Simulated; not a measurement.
# H4I6O2K2, r2SCAN: a self-consistent calculation at fixed positions

Program: an electronic-structure code (development build), plane waves with its own PAW datasets. The cell is a known structure type with other elements put in, at an estimated volume, with no exact symmetry. It was generated, and needn't be a real material.

## Input

Lengths are in Å, energies in eV and positions fractional. Keys for the starting density, mixing and convergence are left out.

```yaml
crystal:
  lattice:
    - [4.57374289, 0.21281802, -0.07430617]
    - [0.46191027, 9.9832367, -0.00577099]
    - [0.17376419, 0.00957649, 8.66163727]
  atoms:
    - { symbol: H, position: [0.387718, 0.787852, 0.37274] }
    - { symbol: H, position: [0.884716, 0.208727, 0.872515] }
    - { symbol: H, position: [0.374293, 0.652174, 0.336499] }
    - { symbol: H, position: [0.876421, 0.351394, 0.838083] }
    - { symbol: I, position: [0.390297, 0.02897, 0.999614] }
    - { symbol: I, position: [0.888173, 0.968749, 0.502677] }
    - { symbol: O, position: [0.397888, 0.732456, 0.297016] }
    - { symbol: O, position: [0.895867, 0.265686, 0.787288] }
    - { symbol: I, position: [0.922981, 0.45605, 0.405309] }
    - { symbol: I, position: [0.424829, 0.547799, 0.906887] }
    - { symbol: K, position: [0.897013, 0.763264, 0.121234] }
    - { symbol: K, position: [0.398508, 0.236075, 0.624908] }
    - { symbol: I, position: [0.166626, 0.240279, 0.201791] }
    - { symbol: I, position: [0.662022, 0.758749, 0.701956] }
kpoints:
  mp_grid: { grid: [4, 2, 2], shift: [0.5, 0.0, 0.5] }
magnetization:
  spin_polarized: false
scf:
  occupations: { method: fermi_dirac, width: 0.1006 }
  lower_state_search: "off"
hamiltonian:
  pseudopotentials: { kind: paw }
  xc: r2scan
basis:
  ecutwfc: 500
```

## Result

- Free energy: -49461.3683 eV per cell, -3532.9549 eV per atom (its zero depends on the PAW datasets)
- Energy extrapolated to zero smearing: -49461.3682 eV per cell
- Valence electrons: 136
- k-points at the start of the run: 8
- Spin: not polarised

Electrons near each atom are the smooth valence density's integral over a sphere (radii in Å: H 0.66, I 1.40, O 0.95, K 1.40). The spheres may overlap, only waves up to 11 Å⁻¹ are summed, and the values aren't ionic charges.

| Atom | Electrons |
|---|---|
| H 1 | 1.39 |
| H 2 | 1.14 |
| H 3 | 1.29 |
| H 4 | 1.07 |
| I 5 | 15.09 |
| I 6 | 15.05 |
| O 7 | 6.20 |
| O 8 | 6.05 |
| I 9 | 15.08 |
| I 10 | 15.05 |
| K 11 | 7.82 |
| K 12 | 7.83 |
| I 13 | 15.00 |
| I 14 | 14.96 |

Long-wave Fourier components of the smooth valence density, as the integral over the cell of the density times exp(-iG·r), in electrons:

| h k l | d, Å | Re | Im |
|---|---|---|---|
| 0 1 0 | 9.951 | 2.17 | 0.62 |
| 0 0 1 | 8.663 | -0.11 | 0.39 |
| 0 1 1 | 6.538 | -9.28 | -0.85 |
| 0 1 -1 | 6.530 | 9.54 | -1.79 |
| 0 2 0 | 4.976 | -4.65 | -0.56 |
| 1 0 0 | 4.560 | -0.61 | 0.18 |
| 0 0 2 | 4.332 | 4.95 | 3.81 |
| 0 2 1 | 4.317 | 3.84 | -20.0 |
| 0 2 -1 | 4.312 | -3.60 | -19.5 |
| 1 1 0 | 4.299 | -21.5 | -15.8 |
| 1 0 1 | 4.041 | -39.4 | -45.5 |
| 1 0 -1 | 4.029 | -7.16 | -2.08 |
| 1 -1 0 | 4.007 | 20.3 | 15.1 |
| 0 1 2 | 3.973 | 14.5 | -24.1 |

This state isn't known to be the ground state.
